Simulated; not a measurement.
# IrCd2Na3O6F, a composed functional: a self-consistent calculation at fixed positions

Program: an electronic-structure code (development build), plane waves with its own PAW datasets. The cell is a crystal's, with a point defect. It was generated, and needn't be a real material.

## Input

Lengths are in Å, energies in eV and positions fractional. Keys for the starting density, mixing and convergence are left out.

```yaml
crystal:
  lattice:
    - [2.875357, 4.855746, 0.084329]
    - [2.85732, -4.845305, -0.225143]
    - [2.097945, -0.165586, -5.638179]
  atoms:
    - { symbol: Ir, position: [0.972758, 0.961834, 0.003458] }
    - { symbol: Cd, position: [0.702068, 0.346774, 0.006105] }
    - { symbol: Cd, position: [0.322621, 0.690877, 0.990073] }
    - { symbol: Na, position: [0.491047, 0.49364, 0.485622] }
    - { symbol: Na, position: [0.820663, 0.154946, 0.530542] }
    - { symbol: Na, position: [0.181116, 0.853409, 0.479097] }
    - { symbol: O, position: [0.652363, 0.943269, 0.233628] }
    - { symbol: O, position: [0.075691, 0.366837, 0.769093] }
    - { symbol: O, position: [0.33892, 0.0105, 0.792295] }
    - { symbol: O, position: [0.926083, 0.650539, 0.21445] }
    - { symbol: O, position: [0.790217, 0.800156, 0.791907] }
    - { symbol: O, position: [0.235918, 0.210187, 0.191244] }
    - { symbol: F, position: [0.958463, 0.473994, 0.17109] }
kpoints:
  mp_grid: { grid: [4, 4, 3], shift: [0.0, 0.0, 0.5] }
magnetization:
  spin_polarized: false
scf:
  occupations: { method: fermi_dirac }
  lower_state_search: "off"
hamiltonian:
  pseudopotentials: { kind: paw }
  xc: { exchange: b88, correlation: vwn5 }
basis:
  ecutwfc: 420
```

## Result

- Free energy: -37485.7445 eV per cell, -2883.5188 eV per atom (its zero depends on the PAW datasets)
- Energy extrapolated to zero smearing: -37485.6503 eV per cell
- Valence electrons: 127
- k-points at the start of the run: 26
- Spin: not polarised

Electrons near each atom are the smooth valence density's integral over a sphere (radii in Å: Ir 1.40, Cd 1.40, Na 1.40, O 0.95, F 0.96). The spheres may overlap, only waves up to 11 Å⁻¹ are summed, and the values aren't ionic charges.

| Atom | Electrons |
|---|---|
| Ir 1 | 16.77 |
| Cd 2 | 19.22 |
| Cd 3 | 19.62 |
| Na 4 | 8.39 |
| Na 5 | 8.54 |
| Na 6 | 8.46 |
| O 7 | 5.68 |
| O 8 | 5.66 |
| O 9 | 5.77 |
| O 10 | 6.68 |
| O 11 | 5.75 |
| O 12 | 5.63 |
| F 13 | 7.63 |

Long-wave Fourier components of the smooth valence density, as its integral over the cell times exp(-iG·r), in electrons:

| h k l | d, Å | Re | Im |
|---|---|---|---|
| 0 0 1 | 5.577 | 35.8 | -5.37 |
| 1 -1 0 | 4.844 | -9.46 | -2.32 |
| 1 0 0 | 4.716 | 10.9 | 3.74 |
| 0 1 0 | 4.615 | -0.46 | 5.01 |
| 0 1 1 | 4.397 | -4.84 | 10.4 |
| 1 0 1 | 4.290 | 9.63 | 0.00 |
| 1 -1 -1 | 3.775 | -3.82 | -5.32 |
| 1 -1 1 | 3.549 | -13.8 | -1.04 |
| 1 0 -1 | 3.164 | 0.61 | 5.70 |
| 0 1 -1 | 3.064 | -5.47 | -1.12 |
| 0 1 2 | 2.877 | -12.8 | 6.18 |
| 1 1 1 | 2.849 | 11.2 | 2.20 |
| 1 0 2 | 2.795 | -2.05 | -6.93 |
| 2 -1 0 | 2.793 | 7.03 | -1.77 |

This state isn't known to be the ground state.
